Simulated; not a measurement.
# MoO6SiSr2, RPBE: a self-consistent calculation at fixed positions

Program: an electronic-structure code (development build), plane waves with its own PAW datasets. The cell is a known structure type with other elements put in, at an estimated volume. It was generated, and needn't be a real material.

## Input

Lengths are in Å, energies in eV and positions fractional. Keys for the starting density, mixing and convergence are left out.

```yaml
crystal:
  lattice:
    - [0.0, 4.04934196, 4.04934196]
    - [4.04934196, 0.0, 4.04934196]
    - [4.04934196, 4.04934196, 0.0]
  atoms:
    - { symbol: Mo, position: [0.0, 0.0, 0.0], spin: 2.0 }
    - { symbol: O, position: [0.75, 0.25, 0.25], spin: 0.0 }
    - { symbol: O, position: [0.25, 0.75, 0.25], spin: 0.0 }
    - { symbol: O, position: [0.25, 0.75, 0.75], spin: 0.0 }
    - { symbol: O, position: [0.75, 0.25, 0.75], spin: 0.0 }
    - { symbol: O, position: [0.25, 0.25, 0.75], spin: 0.0 }
    - { symbol: O, position: [0.75, 0.75, 0.25], spin: 0.0 }
    - { symbol: Si, position: [0.5, 0.5, 0.5], spin: 0.0 }
    - { symbol: Sr, position: [0.25, 0.25, 0.25], spin: 0.0 }
    - { symbol: Sr, position: [0.75, 0.75, 0.75], spin: 0.0 }
kpoints:
  mp_grid: { grid: [4, 4, 4], shift: [0.0, 0.0, 0.0] }
magnetization:
  spin_polarized: true
scf:
  occupations: { method: gaussian, width: 0.1481 }
hamiltonian:
  pseudopotentials: { kind: paw }
  xc: rpbe
basis:
  ecutwfc: 420
```

## Result

- Free energy: -16126.9358 eV per cell, -1612.6936 eV per atom (its zero depends on the PAW datasets)
- Energy extrapolated to zero smearing: -16126.9140 eV per cell
- Valence electrons: 74
- k-points at the start of the run: 8
- Spin: collinear
- Total spin moment of the cell: about 1.9 μB

Electrons near each atom are the smooth valence density's integral over a sphere (radii in Å: Mo 1.40, O 0.95, Si 1.40, Sr 1.40). The spheres may overlap, only waves up to 11 Å⁻¹ are summed, and the values aren't ionic charges. The spin moments are the program's own, from other spheres that don't overlap.

| Atom | Electrons | Spin moment, μB |
|---|---|---|
| Mo 1 | 13.08 | 1.01 |
| O 2 | 5.69 | 0.03 |
| O 3 | 5.69 | 0.03 |
| O 4 | 5.69 | 0.03 |
| O 5 | 5.69 | 0.03 |
| O 6 | 5.69 | 0.03 |
| O 7 | 5.69 | 0.03 |
| Si 8 | 3.64 | 0.00 |
| Sr 9 | 7.99 | 0.01 |
| Sr 10 | 7.99 | 0.01 |

Long-wave Fourier components of the smooth valence density, as its integral over the cell times exp(-iG·r), in electrons:

| h k l | d, Å | Re | Im |
|---|---|---|---|
| 0 0 1 | 4.676 | 8.40 | 0.00 |
| 0 1 0 | 4.676 | 8.40 | 0.00 |
| 1 0 0 | 4.676 | 8.40 | 0.00 |
| 1 1 1 | 4.676 | 8.40 | 0.00 |
| 0 1 1 | 4.049 | 9.36 | 0.00 |
| 1 0 1 | 4.049 | 9.36 | 0.00 |
| 1 1 0 | 4.049 | 9.36 | 0.00 |
| 0 1 -1 | 2.863 | 7.90 | 0.00 |
| 1 0 -1 | 2.863 | 7.90 | 0.00 |
| 1 1 2 | 2.863 | 7.90 | 0.00 |
| 1 2 1 | 2.863 | 7.90 | 0.00 |
| 1 -1 0 | 2.863 | 7.90 | 0.00 |
| 2 1 1 | 2.863 | 7.90 | 0.00 |
| 0 1 2 | 2.442 | 5.65 | 0.00 |

This state isn't known to be the ground state.
